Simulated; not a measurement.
# In2P2Na4, a composed functional: a self-consistent calculation at fixed positions

Program: an electronic-structure code (development build), plane waves with its own PAW datasets. The cell is a known structure type with other elements put in, at an estimated volume. It was generated, and needn't be a real material.

## Input

Lengths are in Å, energies in eV and positions fractional. Keys for the starting density, mixing and convergence are left out.

```yaml
crystal:
  lattice:
    - [4.609479, 3.710976, 0.0]
    - [4.609479, -3.710976, 0.0]
    - [0.0, 0.0, -5.63558]
  atoms:
    - { symbol: In, position: [0.5, 0.5, 0.0] }
    - { symbol: In, position: [0.5, 0.5, 0.5] }
    - { symbol: P, position: [0.2405, 0.7595, 0.75] }
    - { symbol: P, position: [0.7595, 0.2405, 0.25] }
    - { symbol: Na, position: [0.6861, 0.9685, 0.75] }
    - { symbol: Na, position: [0.3139, 0.0315, 0.25] }
    - { symbol: Na, position: [0.9685, 0.6861, 0.25] }
    - { symbol: Na, position: [0.0315, 0.3139, 0.75] }
kpoints:
  mp_grid: { grid: [2, 2, 2], shift: [0, 0, 0] }
magnetization:
  spin_polarized: false
scf:
  occupations: { method: fermi_dirac }
hamiltonian:
  pseudopotentials: { kind: paw }
  xc: { exchange: pbesol, correlation: pbesol, exx: { coeff: 0.379 } }
basis:
  ecutwfc: 420
```

## Result

The hybrid ran on the mesh above. Its free energy and density were then corrected to a 3×3×3 mesh, by adding the change that a PBEsol run showed between the two meshes.

- Free energy: -18541.8070 eV per cell, -2317.7259 eV per atom (its zero depends on the PAW datasets)
- Valence electrons: 72
- k-points at the start of the run: 6
- Spin: not polarised

Electrons near each atom are the smooth valence density's integral over a sphere (radii in Å: In 1.40, P 1.39, Na 1.40). The spheres may overlap, only waves up to 11 Å⁻¹ are summed, and the values aren't ionic charges.

| Atom | Electrons |
|---|---|
| In 1 | 11.73 |
| In 2 | 11.73 |
| P 3 | 4.52 |
| P 4 | 4.52 |
| Na 5 | 8.24 |
| Na 6 | 8.24 |
| Na 7 | 8.24 |
| Na 8 | 8.24 |

Long-wave Fourier components of the smooth valence density, as its integral over the cell times exp(-iG·r), in electrons:

| h k l | d, Å | Re | Im |
|---|---|---|---|
| 0 1 0 | 5.781 | -12.0 | 0.00 |
| 1 0 0 | 5.781 | -12.0 | 0.00 |
| 1 1 0 | 4.609 | 9.44 | 0.00 |
| 0 1 1 | 4.035 | 4.83 | 0.00 |
| 0 1 -1 | 4.035 | -4.83 | 0.00 |
| 1 0 1 | 4.035 | -4.83 | 0.00 |
| 1 0 -1 | 4.035 | 4.83 | 0.00 |
| 1 -1 0 | 3.711 | 6.68 | 0.00 |
| 1 -1 1 | 3.099 | -25.7 | 0.00 |
| 1 -1 -1 | 3.099 | 25.7 | 0.00 |
| 0 2 0 | 2.891 | 14.3 | 0.00 |
| 2 0 0 | 2.891 | 14.3 | 0.00 |
| 1 2 0 | 2.839 | -30.6 | 0.00 |
| 2 1 0 | 2.839 | -30.6 | 0.00 |

This state isn't known to be the ground state.
